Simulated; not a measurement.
# TlCs2F5Bi, PBE: a self-consistent calculation at fixed positions

Program: an electronic-structure code (development build), plane waves with its own PAW datasets. The cell is a crystal's, with a point defect. It was generated, and needn't be a real material.

## Input

Lengths are in Å, energies in eV and positions fractional. Keys for the starting density, mixing and convergence are left out.

```yaml
crystal:
  lattice:
    - [-0.047059, 4.925078, 4.917846]
    - [4.905753, -0.054652, 4.925439]
    - [4.884359, 4.911278, -0.033258]
  atoms:
    - { symbol: Tl, position: [0.482903, 0.50484, 0.515937] }
    - { symbol: Cs, position: [0.219049, 0.244241, 0.258737] }
    - { symbol: Cs, position: [0.728071, 0.791287, 0.731265] }
    - { symbol: F, position: [0.219368, 0.752848, 0.269677] }
    - { symbol: F, position: [0.284434, 0.749402, 0.768202] }
    - { symbol: F, position: [0.760336, 0.229876, 0.784146] }
    - { symbol: F, position: [0.211389, 0.256415, 0.750981] }
    - { symbol: F, position: [0.763409, 0.778441, 0.236499] }
    - { symbol: Bi, position: [0.995394, 0.014713, 0.989556] }
kpoints:
  mp_grid: { grid: [3, 3, 3], shift: [0.0, 0.0, 0.0] }
magnetization:
  spin_polarized: false
scf:
  occupations: { method: cold, width: 0.1146 }
hamiltonian:
  pseudopotentials: { kind: paw }
  xc: pbe
basis:
  ecutwfc: 420
```

## Result

- Free energy: -39229.5285 eV per cell, -4358.8365 eV per atom (its zero depends on the PAW datasets)
- Energy extrapolated to zero smearing: -39229.5280 eV per cell
- Valence electrons: 81
- k-points at the start of the run: 14
- Spin: not polarised

Electrons near each atom are the smooth valence density's integral over a sphere (radii in Å: Tl 1.40, Cs 1.40, F 0.96, Bi 1.40). The spheres may overlap, only waves up to 11 Å⁻¹ are summed, and the values aren't ionic charges.

| Atom | Electrons |
|---|---|
| Tl 1 | 11.16 |
| Cs 2 | 6.67 |
| Cs 3 | 6.68 |
| F 4 | 6.64 |
| F 5 | 6.64 |
| F 6 | 6.68 |
| F 7 | 6.67 |
| F 8 | 6.65 |
| Bi 9 | 12.63 |

Long-wave Fourier components of the smooth valence density, as its integral over the cell times exp(-iG·r), in electrons:

| h k l | d, Å | Re | Im |
|---|---|---|---|
| 0 1 0 | 5.729 | 5.07 | 5.66 |
| 1 0 0 | 5.718 | 4.27 | -6.92 |
| 0 0 1 | 5.696 | 2.29 | 8.22 |
| 1 1 1 | 5.645 | 6.28 | 6.34 |
| 1 0 1 | 4.945 | 16.3 | -0.41 |
| 1 1 0 | 4.938 | 16.7 | -0.02 |
| 0 1 1 | 4.918 | 29.2 | -2.36 |
| 1 -1 0 | 3.512 | 18.6 | 7.71 |
| 0 1 -1 | 3.509 | 7.29 | -2.09 |
| 1 0 -1 | 3.494 | 18.5 | 5.24 |
| 2 1 1 | 3.480 | 6.92 | -1.41 |
| 1 2 1 | 3.475 | 19.1 | 1.67 |
| 1 1 2 | 3.463 | 19.3 | 6.17 |
| 1 -1 1 | 2.997 | -5.32 | -3.93 |

This state isn't known to be the ground state.
